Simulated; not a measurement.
# O4Gd2Na2, PBE: a self-consistent calculation at fixed positions

Program: an electronic-structure code (development build), plane waves with its own PAW datasets. The cell is strained, with displaced atoms. It was generated, and needn't be a real material.

## Input

Lengths are in Å, energies in eV and positions fractional. Keys for the starting density, mixing and convergence are left out.

```yaml
crystal:
  lattice:
    - [-0.050056, 4.808593, 0.043776]
    - [4.678585, -0.050056, -0.016452]
    - [2.33283, 2.329868, -5.344494]
  atoms:
    - { symbol: O, position: [0.177776, 0.208, 0.570358] }
    - { symbol: O, position: [0.966835, 0.450401, 0.059559] }
    - { symbol: O, position: [0.513073, 0.003682, 0.957233] }
    - { symbol: O, position: [0.735607, 0.818568, 0.445337] }
    - { symbol: Gd, position: [0.005699, 0.980223, 0.000881] }
    - { symbol: Gd, position: [0.715741, 0.240552, 0.516293] }
    - { symbol: Na, position: [0.492627, 0.474683, 0.995919] }
    - { symbol: Na, position: [0.240171, 0.737398, 0.524987] }
kpoints:
  mp_grid: { grid: [4, 4, 4], shift: [0.5, 0.5, 0.0] }
magnetization:
  spin_polarized: false
scf:
  occupations: { method: fermi_dirac }
  lower_state_search: "off"
hamiltonian:
  pseudopotentials: { kind: paw }
  xc: pbe
basis:
  ecutwfc: 420
```

## Result

- Free energy: -23903.2495 eV per cell, -2987.9062 eV per atom (its zero depends on the PAW datasets)
- Energy extrapolated to zero smearing: -23902.4590 eV per cell
- Valence electrons: 78
- k-points at the start of the run: 32
- Spin: not polarised

Electrons near each atom are the smooth valence density's integral over a sphere (radii in Å: O 0.95, Gd 1.40, Na 1.40). The spheres may overlap, only waves up to 11 Å⁻¹ are summed, and the values aren't ionic charges.

| Atom | Electrons |
|---|---|
| O 1 | 5.63 |
| O 2 | 5.61 |
| O 3 | 5.62 |
| O 4 | 5.63 |
| Gd 5 | 15.89 |
| Gd 6 | 15.91 |
| Na 7 | 8.42 |
| Na 8 | 8.44 |

Long-wave Fourier components of the smooth valence density, as its integral over the cell times exp(-iG·r), in electrons:

| h k l | d, Å | Re | Im |
|---|---|---|---|
| 0 0 1 | 5.357 | 0.47 | 2.81 |
| 1 0 0 | 4.416 | 5.30 | 6.90 |
| 1 0 1 | 4.356 | 10.3 | -8.31 |
| 0 1 1 | 4.298 | 6.16 | 7.61 |
| 0 1 0 | 4.277 | 9.91 | -7.42 |
| 1 -1 0 | 3.388 | -0.77 | -0.12 |
| 1 1 1 | 3.318 | -0.13 | 0.54 |
| 1 0 -1 | 2.892 | 0.30 | -1.27 |
| 1 -1 -1 | 2.887 | 16.4 | -2.13 |
| 0 1 2 | 2.848 | -0.21 | 0.93 |
| 1 0 2 | 2.842 | -3.33 | -2.47 |
| 1 -1 1 | 2.841 | 17.6 | -3.97 |
| 1 1 0 | 2.831 | 16.8 | 2.70 |
| 0 1 -1 | 2.830 | -1.75 | 0.11 |

This state isn't known to be the ground state.
